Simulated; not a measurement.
# Y2Ge2Ca2, PBE0: a self-consistent calculation at fixed positions

Program: an electronic-structure code (development build), plane waves with its own PAW datasets. The cell is a known structure type with other elements put in, at an estimated volume. It was generated, and needn't be a real material.

## Input

Lengths are in Å, energies in eV and positions fractional. Keys for the starting density, mixing and convergence are left out.

```yaml
crystal:
  lattice:
    - [4.287358, 0.0, 0.0]
    - [0.0, 4.287358, 0.0]
    - [0.0, 0.0, 8.083699]
  atoms:
    - { symbol: "Y", position: [0.75, 0.25, 0.0] }
    - { symbol: "Y", position: [0.25, 0.75, 0.0] }
    - { symbol: Ge, position: [0.25, 0.25, 0.259] }
    - { symbol: Ge, position: [0.75, 0.75, 0.741] }
    - { symbol: Ca, position: [0.25, 0.25, 0.656] }
    - { symbol: Ca, position: [0.75, 0.75, 0.344] }
kpoints:
  mp_grid: { grid: [3, 3, 1], shift: [0, 0, 0] }
magnetization:
  spin_polarized: false
scf:
  occupations: { method: gaussian, width: 0.1316 }
hamiltonian:
  pseudopotentials: { kind: paw }
  xc: pbe0
basis:
  ecutwfc: 420
```

## Result

The hybrid ran on the mesh above. Its free energy and density were then corrected to a 4×4×3 mesh, by adding the change that a PBE run showed between the two meshes.

- Free energy: -19931.6513 eV per cell, -3321.9419 eV per atom (its zero depends on the PAW datasets)
- Valence electrons: 70
- k-points at the start of the run: 3
- Spin: not polarised

Electrons near each atom are the smooth valence density's integral over a sphere (radii in Å: Y 1.40, Ge 1.40, Ca 1.40). The spheres may overlap, only waves up to 11 Å⁻¹ are summed, and the values aren't ionic charges.

| Atom | Electrons |
|---|---|
| Y 1 | 9.02 |
| Y 2 | 9.02 |
| Ge 3 | 13.05 |
| Ge 4 | 13.05 |
| Ca 5 | 8.46 |
| Ca 6 | 8.46 |

Long-wave Fourier components of the smooth valence density, as its integral over the cell times exp(-iG·r), in electrons:

| h k l | d, Å | Re | Im |
|---|---|---|---|
| 0 0 1 | 8.084 | 7.96 | 0.00 |
| 0 0 2 | 4.042 | -13.9 | 0.00 |
| 0 1 1 | 3.788 | -10.9 | 0.00 |
| 0 1 -1 | 3.788 | 10.9 | 0.00 |
| 1 0 1 | 3.788 | -10.9 | 0.00 |
| 1 0 -1 | 3.788 | 10.9 | 0.00 |
| 1 1 0 | 3.032 | -20.3 | 0.00 |
| 1 -1 0 | 3.032 | 20.3 | 0.00 |
| 0 1 2 | 2.941 | -7.98 | 0.00 |
| 0 1 -2 | 2.941 | 7.98 | 0.00 |
| 1 0 2 | 2.941 | -7.98 | 0.00 |
| 1 0 -2 | 2.941 | 7.98 | 0.00 |
| 1 1 1 | 2.839 | 16.7 | 0.00 |
| 1 1 -1 | 2.839 | 16.7 | 0.00 |

This state isn't known to be the ground state.
